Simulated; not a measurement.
# GdHg, r2SCAN: a self-consistent calculation at fixed positions

Program: an electronic-structure code (development build), plane waves with its own PAW datasets. The cell is a known structure type with other elements put in, at an estimated volume. It was generated, and needn't be a real material.

## Input

Lengths are in Å, energies in eV and positions fractional. Keys for the starting density, mixing and convergence are left out.

```yaml
crystal:
  lattice:
    - [3.710539, 0.0, 0.0]
    - [0.0, 3.710539, 0.0]
    - [0.0, 0.0, 3.710539]
  atoms:
    - { symbol: Gd, position: [0.5, 0.5, 0.5] }
    - { symbol: Hg, position: [0.0, 0.0, 0.0] }
kpoints:
  mp_grid: { grid: [5, 5, 5], shift: [0.0, 0.0, 0.0] }
magnetization:
  spin_polarized: false
scf:
  occupations: { method: gaussian, width: 0.0194 }
  lower_state_search: standard
hamiltonian:
  pseudopotentials: { kind: paw }
  xc: r2scan
basis:
  ecutwfc: 500
```

## Result

- Free energy: -23167.4075 eV per cell, -11583.7037 eV per atom (its zero depends on the PAW datasets)
- Energy extrapolated to zero smearing: -23167.4066 eV per cell
- Valence electrons: 38
- k-points at the start of the run: 63 (the crystal's symmetry wasn't imposed)
- Spin: not polarised

Electrons near each atom are the smooth valence density's integral over a sphere (radii in Å: Gd 1.40, Hg 1.40). The spheres may overlap, only waves up to 11 Å⁻¹ are summed, and the values aren't ionic charges.

| Atom | Electrons |
|---|---|
| Gd 1 | 15.86 |
| Hg 2 | 18.72 |

Long-wave Fourier components of the smooth valence density, as its integral over the cell times exp(-iG·r), in electrons:

| h k l | d, Å | Re | Im |
|---|---|---|---|
| 0 0 1 | 3.711 | 2.28 | 0.00 |
| 0 1 0 | 3.711 | 2.28 | 0.00 |
| 1 0 0 | 3.711 | 2.28 | 0.00 |
| 0 1 1 | 2.624 | 20.3 | 0.00 |
| 0 1 -1 | 2.624 | 20.3 | 0.00 |
| 1 0 1 | 2.624 | 20.3 | 0.00 |
| 1 0 -1 | 2.624 | 20.3 | 0.00 |
| 1 1 0 | 2.624 | 20.3 | 0.00 |
| 1 -1 0 | 2.624 | 20.3 | 0.00 |
| 1 1 1 | 2.142 | 1.03 | 0.00 |
| 1 1 -1 | 2.142 | 1.03 | 0.00 |
| 1 -1 1 | 2.142 | 1.03 | 0.00 |
| 1 -1 -1 | 2.142 | 1.03 | 0.00 |
| 0 0 2 | 1.855 | 12.7 | 0.00 |

This state isn't known to be the ground state.
